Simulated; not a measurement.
# Sb2Ho10Ni4, PBE: a self-consistent calculation at fixed positions

Program: an electronic-structure code (development build), plane waves with its own PAW datasets. The cell matches entry 1521634 of the Crystallography Open Database, at 1.049 times its volume per atom.

## Input

Lengths are in Å, energies in eV and positions fractional. Keys for the starting density, mixing and convergence are left out.

```yaml
crystal:
  lattice:
    - [0.0, 7.700759, 0.0]
    - [7.700759, 0.0, 0.0]
    - [3.85038, 3.85038, -6.749658]
  atoms:
    - { symbol: Sb, position: [0.25, 0.25, 0.5] }
    - { symbol: Sb, position: [0.75, 0.75, 0.5] }
    - { symbol: Ho, position: [0.7967, 0.2967, 0.7224] }
    - { symbol: Ho, position: [0.2967, 0.4809, 0.7224] }
    - { symbol: Ho, position: [0.4809, 0.9809, 0.7224] }
    - { symbol: Ho, position: [0.9809, 0.7967, 0.7224] }
    - { symbol: Ho, position: [0.7033, 0.5191, 0.2776] }
    - { symbol: Ho, position: [0.2033, 0.7033, 0.2776] }
    - { symbol: Ho, position: [0.0191, 0.2033, 0.2776] }
    - { symbol: Ho, position: [0.5191, 0.0191, 0.2776] }
    - { symbol: Ni, position: [0.8675, 0.3675, 0.0] }
    - { symbol: Ni, position: [0.3675, 0.1325, 0.0] }
    - { symbol: Ni, position: [0.1325, 0.6325, 0.0] }
    - { symbol: Ni, position: [0.6325, 0.8675, 0.0] }
    - { symbol: Ho, position: [0.0, 0.0, 0.0] }
    - { symbol: Ho, position: [0.5, 0.5, 0.0] }
kpoints:
  mp_grid: { grid: [3, 3, 3], shift: [0.0, 0.0, 0.0] }
magnetization:
  spin_polarized: false
scf:
  occupations: { method: fermi_dirac }
  lower_state_search: "off"
hamiltonian:
  pseudopotentials: { kind: paw }
  xc: pbe
basis:
  ecutwfc: 420
```

## Result

- Free energy: -149506.3508 eV per cell, -9344.1469 eV per atom (its zero depends on the PAW datasets)
- Energy extrapolated to zero smearing: -149502.9253 eV per cell
- Valence electrons: 312
- k-points at the start of the run: 6
- Spin: not polarised

Electrons near each atom are the smooth valence density's integral over a sphere (radii in Å: Sb 1.40, Ho 1.40, Ni 1.38). The spheres may overlap, only waves up to 11 Å⁻¹ are summed, and the values aren't ionic charges.

| Atom | Electrons |
|---|---|
| Sb 1 | 13.25 |
| Sb 2 | 13.25 |
| Ho 3 | 18.94 |
| Ho 4 | 18.94 |
| Ho 5 | 18.94 |
| Ho 6 | 18.94 |
| Ho 7 | 18.94 |
| Ho 8 | 18.94 |
| Ho 9 | 18.94 |
| Ho 10 | 18.94 |
| Ni 11 | 17.53 |
| Ni 12 | 17.53 |
| Ni 13 | 17.53 |
| Ni 14 | 17.53 |
| Ho 15 | 19.00 |
| Ho 16 | 19.00 |

Long-wave Fourier components of the smooth valence density, as its integral over the cell times exp(-iG·r), in electrons:

| h k l | d, Å | Re | Im |
|---|---|---|---|
| 0 0 1 | 6.750 | 53.1 | 0.00 |
| 1 1 1 | 5.445 | -11.8 | 0.00 |
| 1 -1 0 | 5.445 | -11.8 | 0.00 |
| 1 1 0 | 4.238 | -11.2 | 0.00 |
| 1 1 2 | 4.238 | -11.2 | 0.00 |
| 1 -1 1 | 4.238 | -11.2 | 0.00 |
| 1 -1 -1 | 4.238 | -11.2 | 0.00 |
| 0 2 1 | 3.850 | -3.41 | 0.00 |
| 2 0 1 | 3.850 | -3.41 | 0.00 |
| 0 0 2 | 3.375 | -3.67 | 0.00 |
| 0 2 2 | 3.345 | 12.1 | 0.00 |
| 2 0 2 | 3.345 | 12.1 | 0.00 |
| 0 2 0 | 3.345 | 12.1 | 0.00 |
| 2 0 0 | 3.345 | 12.1 | 0.00 |

This state isn't known to be the ground state.
